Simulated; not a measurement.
# C2SbO2, r2SCAN: a self-consistent calculation at fixed positions

Program: an electronic-structure code (development build), plane waves with its own PAW datasets. The cell is a known structure type with other elements put in, then strained and with its atoms displaced. It was generated, and needn't be a real material.

## Input

Lengths are in Å, energies in eV and positions fractional. Keys for the starting density, mixing and convergence are left out.

```yaml
crystal:
  lattice:
    - [0.007589, 3.192551, -0.048176]
    - [3.267628, 0.007589, -0.027759]
    - [1.684869, 1.68209, -5.687097]
  atoms:
    - { symbol: C, position: [0.331111, 0.316487, 0.299946] }
    - { symbol: C, position: [0.638969, 0.696484, 0.718566] }
    - { symbol: Sb, position: [0.991429, 0.045256, 0.000331] }
    - { symbol: O, position: [0.233358, 0.779838, 0.508264] }
    - { symbol: O, position: [0.751956, 0.239865, 0.494885] }
kpoints:
  mp_grid: { grid: [6, 6, 3], shift: [0.0, 0.0, 0.0] }
magnetization:
  spin_polarized: false
scf:
  occupations: { method: tetrahedron }
  lower_state_search: "off"
hamiltonian:
  pseudopotentials: { kind: paw }
  xc: r2scan
basis:
  ecutwfc: 500
```

## Result

- Free energy: -8123.2653 eV per cell, -1624.6531 eV per atom (its zero depends on the PAW datasets)
- Valence electrons: 35
- k-points at the start of the run: 56
- Spin: not polarised

Electrons near each atom are the smooth valence density's integral over a sphere (radii in Å: C 1.06, Sb 1.40, O 0.95). The spheres may overlap, only waves up to 11 Å⁻¹ are summed, and the values aren't ionic charges.

| Atom | Electrons |
|---|---|
| C 1 | 3.17 |
| C 2 | 3.13 |
| Sb 3 | 12.86 |
| O 4 | 5.44 |
| O 5 | 5.44 |

Long-wave Fourier components of the smooth valence density, as its integral over the cell times exp(-iG·r), in electrons:

| h k l | d, Å | Re | Im |
|---|---|---|---|
| 0 0 1 | 5.647 | -0.12 | 0.18 |
| 0 1 1 | 3.153 | 3.67 | -2.11 |
| 0 1 0 | 3.125 | 8.02 | -2.52 |
| 1 0 1 | 3.095 | 5.91 | 0.35 |
| 1 0 0 | 3.048 | 6.83 | 0.27 |
| 0 0 2 | 2.823 | 13.2 | 0.21 |
| 0 1 2 | 2.488 | 11.0 | -2.61 |
| 1 0 2 | 2.471 | 9.99 | 0.29 |
| 0 1 -1 | 2.447 | 9.60 | -1.97 |
| 1 0 -1 | 2.400 | 9.26 | 0.78 |
| 1 1 1 | 2.288 | 2.34 | -1.41 |
| 1 -1 0 | 2.278 | 2.28 | 1.87 |
| 1 1 2 | 2.145 | 12.7 | -1.73 |
| 1 -1 1 | 2.120 | 11.2 | 2.58 |

This state isn't known to be the ground state.
